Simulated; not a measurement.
# Ba3Tm4O9, a composed functional: a self-consistent calculation at fixed positions

Program: an electronic-structure code (development build), plane waves with its own PAW datasets. The cell matches entry 2002469 of the Crystallography Open Database, at 1.006 times its volume per atom.

## Input

Lengths are in Å, energies in eV and positions fractional. Keys for the starting density, mixing and convergence are left out.

```yaml
crystal:
  lattice:
    - [3.033912, 5.254887, 0.0]
    - [-3.033912, 5.254887, 0.0]
    - [0.0, -3.503258, 8.335864]
  atoms:
    - { symbol: Ba, position: [0.0, 0.0, 0.0] }
    - { symbol: Ba, position: [0.1628, 0.1628, 0.4884] }
    - { symbol: Ba, position: [0.5771, 0.5771, 0.7313] }
    - { symbol: Tm, position: [0.4251, 0.4251, 0.2753] }
    - { symbol: Tm, position: [0.8658, 0.8658, 0.5974] }
    - { symbol: Tm, position: [0.7382, 0.7382, 0.2146] }
    - { symbol: Tm, position: [0.3015, 0.3015, 0.9045] }
    - { symbol: O, position: [0.142, 0.019, 0.744] }
    - { symbol: O, position: [0.583, 0.142, 0.744] }
    - { symbol: O, position: [0.019, 0.583, 0.744] }
    - { symbol: O, position: [0.125, 0.573, 0.411] }
    - { symbol: O, position: [0.713, 0.125, 0.411] }
    - { symbol: O, position: [0.573, 0.713, 0.411] }
    - { symbol: O, position: [0.038, 0.435, 0.084] }
    - { symbol: O, position: [0.611, 0.038, 0.084] }
    - { symbol: O, position: [0.435, 0.611, 0.084] }
kpoints:
  mp_grid: { grid: [4, 4, 2], shift: [0.0, 0.0, 0.5] }
magnetization:
  spin_polarized: false
scf:
  occupations: { method: fermi_dirac }
  lower_state_search: "off"
hamiltonian:
  pseudopotentials: { kind: paw }
  xc: { exchange: { rpw86: 0.38, slater: 0.62 }, correlation: lda }
basis:
  ecutwfc: 420
```

## Result

- Free energy: -74082.3575 eV per cell, -4630.1473 eV per atom (its zero depends on the PAW datasets)
- Energy extrapolated to zero smearing: -74081.4923 eV per cell
- Valence electrons: 176
- k-points at the start of the run: 16
- Spin: not polarised

Electrons near each atom are the smooth valence density's integral over a sphere (radii in Å: Ba 1.40, Tm 1.40, O 0.95). The spheres may overlap, only waves up to 11 Å⁻¹ are summed, and the values aren't ionic charges.

| Atom | Electrons |
|---|---|
| Ba 1 | 7.45 |
| Ba 2 | 7.41 |
| Ba 3 | 7.37 |
| Tm 4 | 21.09 |
| Tm 5 | 21.18 |
| Tm 6 | 21.09 |
| Tm 7 | 21.07 |
| O 8 | 5.68 |
| O 9 | 5.68 |
| O 10 | 5.68 |
| O 11 | 5.65 |
| O 12 | 5.65 |
| O 13 | 5.65 |
| O 14 | 5.66 |
| O 15 | 5.66 |
| O 16 | 5.66 |

Long-wave Fourier components of the smooth valence density, as the integral over the cell of the density times exp(-iG·r), in electrons:

| h k l | d, Å | Re | Im |
|---|---|---|---|
| 0 0 1 | 8.336 | 0.14 | -10.5 |
| 0 1 0 | 5.143 | -10.0 | 5.94 |
| 1 0 0 | 5.143 | -10.0 | 5.94 |
| 1 1 -1 | 5.143 | -10.0 | -5.94 |
| 0 1 -1 | 4.845 | -24.3 | -43.4 |
| 1 0 -1 | 4.845 | -24.3 | -43.4 |
| 1 1 0 | 4.845 | -24.3 | 43.4 |
| 0 0 2 | 4.168 | -16.4 | -3.53 |
| 0 1 1 | 4.023 | 2.07 | 4.42 |
| 1 0 1 | 4.023 | 2.07 | 4.42 |
| 1 1 -2 | 4.023 | 2.07 | -4.42 |
| 0 1 -2 | 3.623 | -12.7 | 5.84 |
| 1 0 -2 | 3.623 | -12.7 | 5.84 |
| 1 1 1 | 3.623 | -12.7 | -5.84 |

This state isn't known to be the ground state. Spin polarisation was switched off, and a magnetic state may lie much lower.
